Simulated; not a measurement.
# Lu4Si4Al2, r2SCAN: a self-consistent calculation at fixed positions

Program: an electronic-structure code (development build), plane waves with its own PAW datasets. The cell is a slab in vacuum. It was generated, and needn't be a real material.

## Input

Lengths are in Å, energies in eV and positions fractional. Keys for the starting density, mixing and convergence are left out.

```yaml
crystal:
  lattice:
    - [3.950657, 0.0, 0.0]
    - [-2.017716, -5.055375, 0.0]
    - [0.0, 0.0, 21.910783]
  atoms:
    - { symbol: Lu, position: [0.997823, 0.02393, 0.187133] }
    - { symbol: Lu, position: [0.741361, 0.38667, 0.409186] }
    - { symbol: Lu, position: [0.651085, 0.450637, 0.090823] }
    - { symbol: Lu, position: [0.43011, 0.81711, 0.31394] }
    - { symbol: Si, position: [0.239953, 0.589154, 0.190176] }
    - { symbol: Si, position: [0.025089, 0.977512, 0.403491] }
    - { symbol: Si, position: [0.394545, 0.87881, 0.095519] }
    - { symbol: Si, position: [0.079621, 0.224446, 0.314887] }
    - { symbol: Al, position: [0.949165, 0.054315, 0.040447] }
    - { symbol: Al, position: [0.65723, 0.404828, 0.253902] }
kpoints:
  mp_grid: { grid: [5, 4, 1], shift: [0.0, 0.5, 0.0] }
magnetization:
  spin_polarized: false
scf:
  occupations: { method: cold, width: 0.1634 }
  lower_state_search: "off"
hamiltonian:
  pseudopotentials: { kind: paw }
  xc: r2scan
basis:
  ecutwfc: 500
```

## Result

- Free energy: -62614.9678 eV per cell, -6261.4968 eV per atom (its zero depends on the PAW datasets)
- Energy extrapolated to zero smearing: -62614.9683 eV per cell
- Valence electrons: 122
- k-points at the start of the run: 10
- Spin: not polarised

Electrons near each atom are the smooth valence density's integral over a sphere (radii in Å: Lu 1.40, Si 1.40, Al 1.40). The spheres may overlap, only waves up to 11 Å⁻¹ are summed, and the values aren't ionic charges.

| Atom | Electrons |
|---|---|
| Lu 1 | 22.94 |
| Lu 2 | 22.81 |
| Lu 3 | 22.85 |
| Lu 4 | 22.95 |
| Si 5 | 3.48 |
| Si 6 | 3.40 |
| Si 7 | 3.52 |
| Si 8 | 3.65 |
| Al 9 | 2.05 |
| Al 10 | 2.21 |

Long-wave Fourier components of the smooth valence density, as its integral over the cell times exp(-iG·r), in electrons:

| h k l | d, Å | Re | Im |
|---|---|---|---|
| 0 0 1 | 21.911 | 2.52 | -87.7 |
| 0 0 2 | 10.955 | -16.6 | -0.71 |
| 0 0 3 | 7.304 | 2.25 | -31.9 |
| 0 0 4 | 5.478 | -31.1 | -1.82 |
| 0 1 0 | 5.055 | -3.41 | -4.71 |
| 0 1 1 | 4.926 | 3.96 | -8.33 |
| 0 1 -1 | 4.926 | -2.01 | 7.21 |
| 0 1 2 | 4.590 | -35.6 | -20.6 |
| 0 1 -2 | 4.590 | -24.0 | -14.2 |
| 0 0 5 | 4.382 | 0.69 | 3.66 |
| 0 1 3 | 4.157 | -29.6 | 53.4 |
| 0 1 -3 | 4.157 | 14.6 | -22.8 |
| 0 1 4 | 3.715 | 41.4 | 21.6 |
| 0 1 -4 | 3.715 | -4.68 | -1.99 |

This state isn't known to be the ground state.
